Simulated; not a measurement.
# Ca2O10Si2Sn2, a composed functional: a self-consistent calculation at fixed positions

Program: an electronic-structure code (development build), plane waves with its own PAW datasets. The cell is strained, with displaced atoms. It was generated, and needn't be a real material.

## Input

Lengths are in Å, energies in eV and positions fractional. Keys for the starting density, mixing and convergence are left out.

```yaml
crystal:
  lattice:
    - [-7.430057, -0.423543, -0.208526]
    - [-1.547654, -4.702623, 3.054854]
    - [-1.021304, 4.521332, 3.019016]
  atoms:
    - { symbol: Ca, position: [0.774039, 0.835262, 0.157554] }
    - { symbol: Ca, position: [0.249206, 0.160384, 0.872408] }
    - { symbol: O, position: [0.602569, 0.200076, 0.64039] }
    - { symbol: O, position: [0.882938, 0.368696, 0.78795] }
    - { symbol: O, position: [0.367362, 0.815721, 0.374843] }
    - { symbol: O, position: [0.118264, 0.62777, 0.177719] }
    - { symbol: O, position: [0.250982, 0.433449, 0.565266] }
    - { symbol: O, position: [0.74453, 0.58582, 0.444369] }
    - { symbol: Si, position: [0.234759, 0.816214, 0.166657] }
    - { symbol: Si, position: [0.740583, 0.200992, 0.812379] }
    - { symbol: O, position: [0.111612, 0.056863, 0.230342] }
    - { symbol: O, position: [0.404301, 0.703007, 0.903135] }
    - { symbol: O, position: [0.860328, 0.91018, 0.670717] }
    - { symbol: O, position: [0.620024, 0.237111, 0.040623] }
    - { symbol: Sn, position: [0.506114, 0.508829, 0.512112] }
    - { symbol: Sn, position: [0.008588, 0.527935, 0.48103] }
kpoints:
  mp_grid: { grid: [3, 4, 4], shift: [0.0, 0.5, 0.5] }
magnetization:
  spin_polarized: false
scf:
  occupations: { method: gaussian, width: 0.0224 }
  lower_state_search: "off"
hamiltonian:
  pseudopotentials: { kind: paw }
  xc: { exchange: { pbe: 0.33, b88: 0.67 }, correlation: lda }
basis:
  ecutwfc: 420
```

## Result

- Free energy: -22942.1470 eV per cell, -1433.8842 eV per atom (its zero depends on the PAW datasets)
- Energy extrapolated to zero smearing: -22942.1470 eV per cell
- Valence electrons: 116
- k-points at the start of the run: 24
- Spin: not polarised

Electrons near each atom are the smooth valence density's integral over a sphere (radii in Å: Ca 1.40, O 0.95, Si 1.40, Sn 1.40). The spheres may overlap, only waves up to 11 Å⁻¹ are summed, and the values aren't ionic charges.

| Atom | Electrons |
|---|---|
| Ca 1 | 8.30 |
| Ca 2 | 8.31 |
| O 3 | 6.00 |
| O 4 | 5.80 |
| O 5 | 5.86 |
| O 6 | 5.93 |
| O 7 | 5.78 |
| O 8 | 5.80 |
| Si 9 | 9.39 |
| Si 10 | 9.87 |
| O 11 | 6.11 |
| O 12 | 5.93 |
| O 13 | 6.00 |
| O 14 | 6.06 |
| Sn 15 | 12.51 |
| Sn 16 | 12.77 |

Long-wave Fourier components of the smooth valence density, as its integral over the cell times exp(-iG·r), in electrons:

| h k l | d, Å | Re | Im |
|---|---|---|---|
| 1 0 0 | 6.897 | 0.32 | 0.34 |
| 0 1 0 | 5.136 | -16.9 | 3.61 |
| 1 1 0 | 5.084 | 2.55 | 4.21 |
| 0 0 1 | 5.075 | -16.4 | 1.03 |
| 1 0 1 | 4.663 | -4.94 | -8.89 |
| 0 1 -1 | 4.589 | 5.99 | -2.84 |
| 1 1 -1 | 4.013 | 4.24 | -3.73 |
| 1 0 -1 | 3.684 | 4.92 | 3.29 |
| 1 -1 1 | 3.654 | -6.84 | -0.38 |
| 1 -1 0 | 3.554 | -1.11 | -1.84 |
| 2 1 0 | 3.503 | -34.1 | 1.50 |
| 2 0 0 | 3.449 | -3.20 | -0.78 |
| 1 1 1 | 3.281 | 0.66 | -0.49 |
| 2 0 1 | 3.241 | -27.7 | -2.13 |

This state isn't known to be the ground state.
